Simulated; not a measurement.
# InAg2La, PBE: a self-consistent calculation at fixed positions

Program: an electronic-structure code (development build), plane waves with its own PAW datasets. The cell is a known structure type with other elements put in, at an estimated volume. It was generated, and needn't be a real material.

## Input

Lengths are in Å, energies in eV and positions fractional. Keys for the starting density, mixing and convergence are left out.

```yaml
crystal:
  lattice:
    - [0.0, 3.537748, 3.537748]
    - [3.537748, 0.0, 3.537748]
    - [3.537748, 3.537748, 0.0]
  atoms:
    - { symbol: In, position: [0.5, 0.5, 0.5] }
    - { symbol: Ag, position: [0.25, 0.25, 0.25] }
    - { symbol: Ag, position: [0.75, 0.75, 0.75] }
    - { symbol: La, position: [0.0, 0.0, 0.0] }
kpoints:
  mp_grid: { grid: [5, 5, 5], shift: [0.0, 0.0, 0.0] }
magnetization:
  spin_polarized: false
scf:
  occupations: { method: cold, width: 0.0105 }
  lower_state_search: "off"
hamiltonian:
  pseudopotentials: { kind: paw }
  xc: pbe
basis:
  ecutwfc: 420
```

## Result

- Free energy: -27030.4146 eV per cell, -6757.6037 eV per atom (its zero depends on the PAW datasets)
- Energy extrapolated to zero smearing: -27030.4146 eV per cell
- Valence electrons: 62
- k-points at the start of the run: 10
- Spin: not polarised

Electrons near each atom are the smooth valence density's integral over a sphere (radii in Å: In 1.40, Ag 1.40, La 1.40). The spheres may overlap, only waves up to 11 Å⁻¹ are summed, and the values aren't ionic charges.

| Atom | Electrons |
|---|---|
| In 1 | 11.47 |
| Ag 2 | 18.12 |
| Ag 3 | 18.12 |
| La 4 | 8.29 |

Long-wave Fourier components of the smooth valence density, as its integral over the cell times exp(-iG·r), in electrons:

| h k l | d, Å | Re | Im |
|---|---|---|---|
| 0 0 1 | 4.085 | -3.37 | 0.00 |
| 0 1 0 | 4.085 | -3.37 | 0.00 |
| 1 0 0 | 4.085 | -3.37 | 0.00 |
| 1 1 1 | 4.085 | -3.37 | 0.00 |
| 0 1 1 | 3.538 | -14.3 | 0.00 |
| 1 0 1 | 3.538 | -14.3 | 0.00 |
| 1 1 0 | 3.538 | -14.3 | 0.00 |
| 0 1 -1 | 2.502 | 30.6 | 0.00 |
| 1 0 -1 | 2.502 | 30.6 | 0.00 |
| 1 1 2 | 2.502 | 30.6 | 0.00 |
| 1 2 1 | 2.502 | 30.6 | 0.00 |
| 1 -1 0 | 2.502 | 30.6 | 0.00 |
| 2 1 1 | 2.502 | 30.6 | 0.00 |
| 0 1 2 | 2.133 | -3.38 | 0.00 |

This state isn't known to be the ground state.
